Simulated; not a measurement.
# Sb4Rh2Yb2, a composed functional: a self-consistent calculation at fixed positions

Program: an electronic-structure code (development build), plane waves with its own PAW datasets. The cell is a known structure type with other elements put in, then strained and with its atoms displaced. It was generated, and needn't be a real material.

## Input

Lengths are in Å, energies in eV and positions fractional. Keys for the starting density, mixing and convergence are left out.

```yaml
crystal:
  lattice:
    - [4.2095, 0.02849, 0.014354]
    - [0.02849, 4.181038, -0.002378]
    - [0.035265, -0.005843, 10.327995]
  atoms:
    - { symbol: Sb, position: [0.800567, 0.262053, 0.996216] }
    - { symbol: Sb, position: [0.298387, 0.708526, 0.016087] }
    - { symbol: Rh, position: [0.785062, 0.244269, 0.487952] }
    - { symbol: Rh, position: [0.22199, 0.639053, 0.48881] }
    - { symbol: Sb, position: [0.258961, 0.18738, 0.652158] }
    - { symbol: Sb, position: [0.661414, 0.787684, 0.346743] }
    - { symbol: Yb, position: [0.292523, 0.194637, 0.24233] }
    - { symbol: Yb, position: [0.732124, 0.750883, 0.787587] }
kpoints:
  mp_grid: { grid: [4, 4, 2], shift: [0.0, 0.0, 0.0] }
magnetization:
  spin_polarized: false
scf:
  occupations: { method: fermi_dirac }
  lower_state_search: standard
hamiltonian:
  pseudopotentials: { kind: paw }
  xc: { exchange: r2scan, correlation: pbesol }
basis:
  ecutwfc: 500
```

## Result

- Free energy: -66518.6660 eV per cell, -8314.8333 eV per atom (its zero depends on the PAW datasets)
- Energy extrapolated to zero smearing: -66518.5523 eV per cell
- Valence electrons: 142
- k-points at the start of the run: 20
- Spin: not polarised

Electrons near each atom are the smooth valence density's integral over a sphere (radii in Å: Sb 1.40, Rh 1.40, Yb 1.40). The spheres may overlap, only waves up to 11 Å⁻¹ are summed, and the values aren't ionic charges.

| Atom | Electrons |
|---|---|
| Sb 1 | 13.28 |
| Sb 2 | 13.28 |
| Rh 3 | 16.46 |
| Rh 4 | 16.49 |
| Sb 5 | 13.30 |
| Sb 6 | 13.55 |
| Yb 7 | 22.20 |
| Yb 8 | 22.07 |

Long-wave Fourier components of the smooth valence density, as its integral over the cell times exp(-iG·r), in electrons:

| h k l | d, Å | Re | Im |
|---|---|---|---|
| 0 0 1 | 10.328 | -14.0 | -4.15 |
| 0 0 2 | 5.164 | 5.54 | 9.70 |
| 1 0 0 | 4.209 | -8.49 | -1.29 |
| 0 1 0 | 4.181 | 1.88 | -1.76 |
| 1 0 1 | 3.907 | -23.2 | 11.7 |
| 1 0 -1 | 3.889 | 19.1 | -2.49 |
| 0 1 -1 | 3.877 | 18.8 | 10.1 |
| 0 1 1 | 3.874 | -17.3 | 1.73 |
| 0 0 3 | 3.443 | 0.89 | -3.13 |
| 1 0 2 | 3.274 | -15.4 | -1.59 |
| 1 0 -2 | 3.252 | 41.0 | 5.01 |
| 0 1 -2 | 3.251 | 5.45 | -0.18 |
| 0 1 2 | 3.247 | -41.4 | -4.96 |
| 1 1 0 | 2.987 | -14.8 | -6.33 |

This state isn't known to be the ground state.
